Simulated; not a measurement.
# SnCoS4Cu2, r2SCAN: a self-consistent calculation at fixed positions

Program: an electronic-structure code (development build), plane waves with its own PAW datasets. The cell is strained, with displaced atoms. It was generated, and needn't be a real material.

## Input

Lengths are in Å, energies in eV and positions fractional. Keys for the starting density, mixing and convergence are left out.

```yaml
crystal:
  lattice:
    - [-0.002467, 5.547375, 0.001876]
    - [5.5478, -0.002467, -0.000943]
    - [2.773609, 2.770578, -5.546995]
  atoms:
    - { symbol: Sn, position: [0.456605, 0.519978, 0.00541] }
    - { symbol: Co, position: [0.958007, 0.926568, 0.100336] }
    - { symbol: S, position: [0.362761, 0.358573, 0.746051] }
    - { symbol: S, position: [0.621125, 0.054163, 0.250299] }
    - { symbol: S, position: [0.917977, 0.86578, 0.747344] }
    - { symbol: S, position: [0.079278, 0.653805, 0.265983] }
    - { symbol: Cu, position: [0.761026, 0.257448, 0.487104] }
    - { symbol: Cu, position: [0.220592, 0.77572, 0.489744] }
kpoints:
  mp_grid: { grid: [4, 4, 3], shift: [0.5, 0.5, 0.5] }
magnetization:
  spin_polarized: true
scf:
  occupations: { method: fermi_dirac }
hamiltonian:
  pseudopotentials: { kind: paw }
  xc: r2scan
basis:
  ecutwfc: 500
```

## Result

- Free energy: -28056.3399 eV per cell, -3507.0425 eV per atom (its zero depends on the PAW datasets)
- Energy extrapolated to zero smearing: -28056.2852 eV per cell
- Valence electrons: 93
- k-points at the start of the run: 24
- Spin: collinear
- Total spin moment of the cell: about 2.5 μB

Electrons near each atom are the smooth valence density's integral over a sphere (radii in Å: Sn 1.40, Co 1.39, S 1.32, Cu 1.40). The spheres may overlap, only waves up to 11 Å⁻¹ are summed, and the values aren't ionic charges. The spin moments are the program's own, from other spheres that don't overlap.

| Atom | Electrons | Spin moment, μB |
|---|---|---|
| Sn 1 | 12.10 | -0.01 |
| Co 2 | 17.32 | 1.63 |
| S 3 | 5.26 | 0.06 |
| S 4 | 5.54 | 0.06 |
| S 5 | 5.37 | 0.05 |
| S 6 | 6.14 | 0.03 |
| Cu 7 | 18.31 | 0.08 |
| Cu 8 | 18.84 | 0.08 |

Long-wave Fourier components of the smooth valence density, as the integral over the cell of the density times exp(-iG·r), in electrons:

| h k l | d, Å | Re | Im |
|---|---|---|---|
| 0 0 1 | 5.548 | -11.5 | -11.8 |
| 1 0 0 | 4.963 | 9.83 | 1.01 |
| 0 1 1 | 4.963 | 4.25 | -2.62 |
| 0 1 0 | 4.961 | 6.28 | 9.83 |
| 1 0 1 | 4.960 | 1.09 | -7.87 |
| 1 -1 0 | 3.925 | -7.94 | -5.55 |
| 1 1 1 | 3.921 | -8.76 | 3.27 |
| 1 -1 -1 | 3.205 | 48.0 | 0.82 |
| 1 -1 1 | 3.203 | 46.3 | 11.3 |
| 1 1 0 | 3.202 | 46.3 | 19.7 |
| 1 1 2 | 3.202 | 50.4 | -14.3 |
| 1 0 -1 | 3.078 | -5.40 | 7.42 |
| 0 1 2 | 3.078 | 1.41 | -8.94 |
| 0 1 -1 | 3.077 | -5.11 | 13.1 |

This state isn't known to be the ground state.
